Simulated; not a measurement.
# Fe2, LDA: a self-consistent calculation at fixed positions

Program: an electronic-structure code (development build), plane waves with its own PAW datasets. The cell is a known structure type with other elements put in, at an estimated volume. It was generated, and needn't be a real material.

## Input

Lengths are in Å, energies in eV and positions fractional. Keys for the starting density, mixing and convergence are left out.

```yaml
crystal:
  lattice:
    - [2.55883737, 0.07834232, -0.03105516]
    - [0.02327291, 2.55007276, 0.0231697]
    - [-0.16051748, -0.04161501, 3.59267716]
  atoms:
    - { symbol: Fe, position: [0.013298172, 0.981787041, 0.018000004], spin: 2.59, spin_axis: [-0.21729, -0.67612, 0.70402] }
    - { symbol: Fe, position: [0.509985476, 0.506247245, 0.45964785], spin: 2.59, spin_axis: [0.47732, -0.70274, -0.52757] }
kpoints:
  mp_grid: { grid: [7, 7, 5], shift: [0.0, 0.5, 0.0] }
magnetization:
  noncollinear: true
  spin_orbit: false
scf:
  occupations: { method: fermi_dirac, width: 0.0266 }
hamiltonian:
  pseudopotentials: { kind: paw }
  xc: lda
basis:
  ecutwfc: 420
```

## Result

The moments were held by a constraint that the input above leaves out: spin_locking {"lock_directions": true}.

- Free energy: -8839.3278 eV per cell, -4419.6639 eV per atom (its zero depends on the PAW datasets)
- Energy extrapolated to zero smearing: -8839.3238 eV per cell
- Valence electrons: 32
- k-points at the start of the run: 123
- Spin: spinor wavefunctions
- Total spin moment of the cell: about (0.3, -1.5, 0.2) μB

Electrons near each atom are the smooth valence density's integral over a sphere (radii in Å: Fe 1.40). The spheres may overlap, only waves up to 11 Å⁻¹ are summed, and the values aren't ionic charges. The spin moments are the program's own, under a smooth weight round each atom that overlaps its neighbours', so an atom can show some of a neighbour's spin and they needn't add up to the total.

| Atom | Electrons | Spin moment (x, y, z), μB |
|---|---|---|
| Fe 1 | 16.03 | -0.23, -0.74, 0.75 |
| Fe 2 | 16.03 | 0.51, -0.77, -0.56 |

Long-wave Fourier components of the smooth valence density, as its integral over the cell times exp(-iG·r), in electrons:

| h k l | d, Å | Re | Im |
|---|---|---|---|
| 0 0 1 | 3.591 | 0.32 | -4.59 |
| 1 0 0 | 2.554 | -0.02 | -0.22 |
| 0 1 0 | 2.548 | -0.06 | 1.58 |
| 1 0 -1 | 2.140 | 17.3 | -2.50 |
| 0 1 -1 | 2.079 | 16.7 | -0.54 |
| 0 1 1 | 2.078 | 17.1 | 1.85 |
| 1 0 1 | 2.027 | 16.5 | -0.05 |
| 1 1 0 | 1.841 | 15.2 | -0.54 |
| 0 0 2 | 1.795 | 13.7 | 1.94 |
| 1 -1 0 | 1.769 | 14.5 | -1.61 |
| 1 1 -1 | 1.666 | 0.36 | 3.35 |
| 1 -1 -1 | 1.612 | 0.22 | 1.22 |
| 1 1 1 | 1.611 | 0.05 | -1.52 |
| 1 -1 1 | 1.563 | -0.14 | -3.32 |
